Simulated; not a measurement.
# Cr4S4, r2SCAN: a self-consistent calculation at fixed positions

Program: an electronic-structure code (development build), plane waves with its own PAW datasets. The cell matches entry 9008888 of the Crystallography Open Database, at 0.973 times its volume per atom.

## Input

Lengths are in Å, energies in eV and positions fractional. Keys for the starting density, mixing and convergence are left out.

```yaml
crystal:
  lattice:
    - [3.41693749, 0.0, 0.0]
    - [-3.41693749, 5.91831807, 0.0]
    - [0.0, 0.0, 5.70216308]
  atoms:
    - { symbol: Cr, position: [0.0, 0.0, 0.0], spin: 3.0 }
    - { symbol: Cr, position: [0.0, 0.5, 0.0], spin: 3.0 }
    - { symbol: Cr, position: [0.0, 0.0, 0.5], spin: 3.0 }
    - { symbol: Cr, position: [0.0, 0.5, 0.5], spin: 3.0 }
    - { symbol: S, position: [0.33333, 0.333335, 0.25] }
    - { symbol: S, position: [0.33333, 0.833335, 0.25] }
    - { symbol: S, position: [0.66666, 0.166665, 0.75] }
    - { symbol: S, position: [0.66666, 0.666665, 0.75] }
kpoints:
  mp_grid: { grid: [6, 3, 3], shift: [0.0, 0.0, 0.5] }
magnetization:
  spin_polarized: true
scf:
  occupations: { method: fermi_dirac }
hamiltonian:
  pseudopotentials: { kind: paw }
  xc: r2scan
basis:
  ecutwfc: 500
```

## Result

- Free energy: -17160.6934 eV per cell, -2145.0867 eV per atom (its zero depends on the PAW datasets)
- Energy extrapolated to zero smearing: -17160.6291 eV per cell
- Valence electrons: 80
- k-points at the start of the run: 28 (the crystal's symmetry wasn't imposed)
- Spin: collinear
- Total spin moment of the cell: about 0.0 μB

Electrons near each atom are the smooth valence density's integral over a sphere (radii in Å: Cr 1.40, S 1.32). The spheres may overlap, only waves up to 11 Å⁻¹ are summed, and the values aren't ionic charges. The spin moments are the program's own, from other spheres that don't overlap.

| Atom | Electrons | Spin moment, μB |
|---|---|---|
| Cr 1 | 13.48 | -3.12 |
| Cr 2 | 13.48 | 3.12 |
| Cr 3 | 13.48 | 3.12 |
| Cr 4 | 13.48 | -3.12 |
| S 5 | 5.68 | 0.00 |
| S 6 | 5.68 | 0.00 |
| S 7 | 5.68 | 0.00 |
| S 8 | 5.68 | 0.00 |

Long-wave Fourier components of the smooth valence density, as its integral over the cell times exp(-iG·r), in electrons:

| h k l | d, Å | Re | Im |
|---|---|---|---|
| 0 2 0 | 2.959 | 32.2 | 0.00 |
| 1 0 0 | 2.959 | 32.2 | 0.00 |
| 1 -2 0 | 2.959 | 32.2 | 0.00 |
| 0 0 2 | 2.851 | 26.6 | 0.00 |
| 0 2 1 | 2.627 | 7.08 | 0.00 |
| 0 2 -1 | 2.627 | -7.08 | 0.00 |
| 1 0 1 | 2.627 | -7.08 | 0.00 |
| 1 0 -1 | 2.627 | 7.08 | 0.00 |
| 1 -2 1 | 2.627 | 7.08 | 0.00 |
| 1 -2 -1 | 2.627 | -7.08 | 0.00 |
| 0 2 2 | 2.053 | 29.3 | 0.00 |
| 0 2 -2 | 2.053 | 29.3 | 0.00 |
| 1 0 2 | 2.053 | 29.3 | 0.00 |
| 1 0 -2 | 2.053 | 29.3 | 0.00 |

This state isn't known to be the ground state.
